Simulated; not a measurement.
# SBeO4, r2SCAN: a self-consistent calculation at fixed positions

Program: an electronic-structure code (development build), plane waves with its own PAW datasets. The cell is disordered. It was generated, and needn't be a real material.

## Input

Lengths are in Å, energies in eV and positions fractional. Keys for the starting density, mixing and convergence are left out.

```yaml
crystal:
  lattice:
    - [4.936806, 0.110022, 1.073431]
    - [0.616521, 3.930733, 0.302566]
    - [0.21205, 0.264377, 3.944084]
  atoms:
    - { symbol: S, position: [0.614903, 0.455868, 0.199593] }
    - { symbol: Be, position: [0.659172, 0.891755, 0.63008] }
    - { symbol: O, position: [0.182967, 0.735629, 0.563812] }
    - { symbol: O, position: [0.942108, 0.927087, 0.045959] }
    - { symbol: O, position: [0.282821, 0.29343, 0.922238] }
    - { symbol: O, position: [0.023618, 0.272234, 0.573805] }
kpoints:
  mp_grid: { grid: [4, 5, 5], shift: [0.5, 0.0, 0.0] }
magnetization:
  spin_polarized: false
scf:
  occupations: { method: cold, width: 0.1398 }
  lower_state_search: "off"
hamiltonian:
  pseudopotentials: { kind: paw }
  xc: r2scan
basis:
  ecutwfc: 500
```

## Result

- Free energy: -3253.4480 eV per cell, -542.2413 eV per atom (its zero depends on the PAW datasets)
- Energy extrapolated to zero smearing: -3253.4473 eV per cell
- Valence electrons: 32
- k-points at the start of the run: 50
- Spin: not polarised

Electrons near each atom are the smooth valence density's integral over a sphere (radii in Å: S 1.32, Be 1.31, O 0.95). The spheres may overlap, only waves up to 11 Å⁻¹ are summed, and the values aren't ionic charges.

| Atom | Electrons |
|---|---|
| S 1 | 4.81 |
| Be 2 | 0.91 |
| O 3 | 5.17 |
| O 4 | 5.23 |
| O 5 | 5.19 |
| O 6 | 5.17 |

Long-wave Fourier components of the smooth valence density, as the integral over the cell of the density times exp(-iG·r), in electrons:

| h k l | d, Å | Re | Im |
|---|---|---|---|
| 1 0 0 | 4.812 | 7.60 | -5.39 |
| 0 1 0 | 3.897 | -0.91 | -3.13 |
| 0 0 1 | 3.796 | 0.89 | 2.11 |
| 1 0 1 | 3.413 | 3.10 | 5.38 |
| 1 1 0 | 3.290 | 3.90 | 2.21 |
| 1 1 1 | 2.877 | -2.09 | 2.24 |
| 0 1 1 | 2.874 | 4.64 | -1.95 |
| 1 -1 0 | 2.821 | 5.57 | 0.92 |
| 1 0 -1 | 2.679 | -7.47 | -0.10 |
| 0 1 -1 | 2.586 | 0.67 | -1.60 |
| 2 0 0 | 2.406 | 0.53 | -1.47 |
| 1 -1 1 | 2.340 | 7.31 | -3.86 |
| 2 0 1 | 2.302 | -1.05 | 4.41 |
| 1 1 -1 | 2.221 | -2.28 | 7.13 |

This state isn't known to be the ground state.
